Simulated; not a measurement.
# Ta5Sb4, a composed functional: a self-consistent calculation at fixed positions

Program: an electronic-structure code (development build), plane waves with its own PAW datasets. The cell is strained, with displaced atoms. It was generated, and needn't be a real material.

## Input

Lengths are in Å, energies in eV and positions fractional. Keys for the starting density, mixing and convergence are left out.

```yaml
crystal:
  lattice:
    - [-0.000261, 0.02602, 3.57046]
    - [5.119129, -4.959175, 1.747262]
    - [5.489129, 5.328915, -1.748015]
  atoms:
    - { symbol: Ta, position: [0.014534, 0.995657, 0.004968] }
    - { symbol: Ta, position: [0.250448, 0.057454, 0.668046] }
    - { symbol: Ta, position: [0.382564, 0.307101, 0.068141] }
    - { symbol: Ta, position: [0.669533, 0.945705, 0.326372] }
    - { symbol: Ta, position: [0.630179, 0.660719, 0.935171] }
    - { symbol: Sb, position: [0.045671, 0.24153, 0.357953] }
    - { symbol: Sb, position: [0.278509, 0.647077, 0.249948] }
    - { symbol: Sb, position: [0.984249, 0.706038, 0.653375] }
    - { symbol: Sb, position: [0.711371, 0.325363, 0.742162] }
kpoints:
  mp_grid: { grid: [3, 2, 1], shift: [0, 0, 0] }
magnetization:
  spin_polarized: false
scf:
  occupations: { method: cold, width: 0.2262 }
hamiltonian:
  pseudopotentials: { kind: paw }
  xc: { exchange: pbe, correlation: pbe, exx: { coeff: 0.411 } }
basis:
  ecutwfc: 420
```

## Result

The hybrid ran on the mesh above. Its free energy and density were then corrected to a 5×3×3 mesh, by adding the change that a PBE run showed between the two meshes.

- Free energy: -75608.0749 eV per cell, -8400.8972 eV per atom (its zero depends on the PAW datasets)
- Valence electrons: 125
- k-points at the start of the run: 4
- Spin: not polarised

Electrons near each atom are the smooth valence density's integral over a sphere (radii in Å: Ta 1.40, Sb 1.40). The spheres may overlap, only waves up to 11 Å⁻¹ are summed, and the values aren't ionic charges.

| Atom | Electrons |
|---|---|
| Ta 1 | 11.02 |
| Ta 2 | 11.12 |
| Ta 3 | 11.04 |
| Ta 4 | 11.06 |
| Ta 5 | 11.01 |
| Sb 6 | 13.37 |
| Sb 7 | 13.24 |
| Sb 8 | 13.19 |
| Sb 9 | 13.37 |

Long-wave Fourier components of the smooth valence density, as its integral over the cell times exp(-iG·r), in electrons:

| h k l | d, Å | Re | Im |
|---|---|---|---|
| 0 0 1 | 7.656 | 4.69 | -0.21 |
| 0 1 0 | 7.133 | 5.54 | -2.67 |
| 0 1 1 | 5.294 | -5.13 | -1.43 |
| 0 1 -1 | 5.147 | -5.53 | 3.85 |
| 0 0 2 | 3.828 | -16.6 | -1.73 |
| 0 2 0 | 3.567 | -16.9 | -9.70 |
| 0 1 2 | 3.413 | 9.96 | 1.35 |
| 1 0 0 | 3.388 | 8.15 | -3.11 |
| 1 0 -1 | 3.384 | 2.00 | -2.21 |
| 1 1 0 | 3.382 | 6.90 | -1.11 |
| 1 1 -1 | 3.358 | 2.09 | -1.14 |
| 0 1 -2 | 3.334 | 3.24 | -2.24 |
| 0 2 1 | 3.269 | 4.18 | 0.32 |
| 0 2 -1 | 3.199 | 6.05 | 3.83 |

This state isn't known to be the ground state.
